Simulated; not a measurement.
# Ge2Tb2, r2SCAN +U: a self-consistent calculation at fixed positions

Program: an electronic-structure code (development build), plane waves with its own PAW datasets. The cell matches entry 1539241 of the Crystallography Open Database, at 1.003 times its volume per atom.

## Input

Lengths are in Å, energies in eV and positions fractional. Keys for the starting density, mixing and convergence are left out.

```yaml
crystal:
  lattice:
    - [4.29040058, 5.34497163, 0.0]
    - [4.29040058, -5.34497163, 0.0]
    - [0.0, 0.0, -7.85403196]
  atoms:
    - { symbol: Ge, position: [0.41, 0.59, 0.75] }
    - { symbol: Ge, position: [0.59, 0.41, 0.25] }
    - { symbol: Tb, position: [0.1418, 0.8582, 0.75] }
    - { symbol: Tb, position: [0.8582, 0.1418, 0.25] }
kpoints:
  mp_grid: { grid: [3, 3, 3], shift: [0.0, 0.0, 0.5] }
magnetization:
  spin_polarized: true
scf:
  occupations: { method: fermi_dirac, width: 0.0249 }
hamiltonian:
  pseudopotentials: { kind: paw }
  xc: r2scan
  hubbard:
    projectors: atomic
    sites: [{ species: Tb, l: f, u: 7.62, j: 0.5 }]
basis:
  ecutwfc: 500
```

## Result

- Free energy: -28510.6932 eV per cell, -7127.6733 eV per atom (its zero depends on the PAW datasets)
- Energy extrapolated to zero smearing: -28510.6913 eV per cell
- Valence electrons: 66
- k-points at the start of the run: 14 (the crystal's symmetry wasn't imposed)
- Spin: collinear
- Total spin moment of the cell: about 0.0 μB

Electrons near each atom are the smooth valence density's integral over a sphere (radii in Å: Ge 1.40, Tb 1.40). The spheres may overlap, only waves up to 11 Å⁻¹ are summed, and the values aren't ionic charges. The spin moments are the program's own, from other spheres that don't overlap.

| Atom | Electrons | Spin moment, μB |
|---|---|---|
| Ge 1 | 12.51 | -0.82 |
| Ge 2 | 12.51 | 0.82 |
| Tb 3 | 16.82 | -5.09 |
| Tb 4 | 16.82 | 5.09 |

Long-wave Fourier components of the smooth valence density, as its integral over the cell times exp(-iG·r), in electrons:

| h k l | d, Å | Re | Im |
|---|---|---|---|
| 0 1 0 | 6.692 | -0.96 | 0.00 |
| 1 0 0 | 6.692 | -0.96 | 0.00 |
| 1 -1 0 | 5.345 | 3.82 | 0.00 |
| 0 1 1 | 5.094 | -36.8 | 0.00 |
| 0 1 -1 | 5.094 | 36.8 | 0.00 |
| 1 0 1 | 5.094 | 36.8 | 0.00 |
| 1 0 -1 | 5.094 | -36.8 | 0.00 |
| 1 -1 1 | 4.419 | 7.30 | 0.00 |
| 1 -1 -1 | 4.419 | -7.30 | 0.00 |
| 1 1 0 | 4.290 | 51.8 | 0.00 |
| 0 0 2 | 3.927 | -49.8 | 0.00 |
| 0 1 2 | 3.387 | 1.15 | 0.00 |
| 0 1 -2 | 3.387 | 1.15 | 0.00 |
| 1 0 2 | 3.387 | 1.15 | 0.00 |

This state isn't known to be the ground state. An open f shell has many self-consistent states, and a run often ends in a higher one.
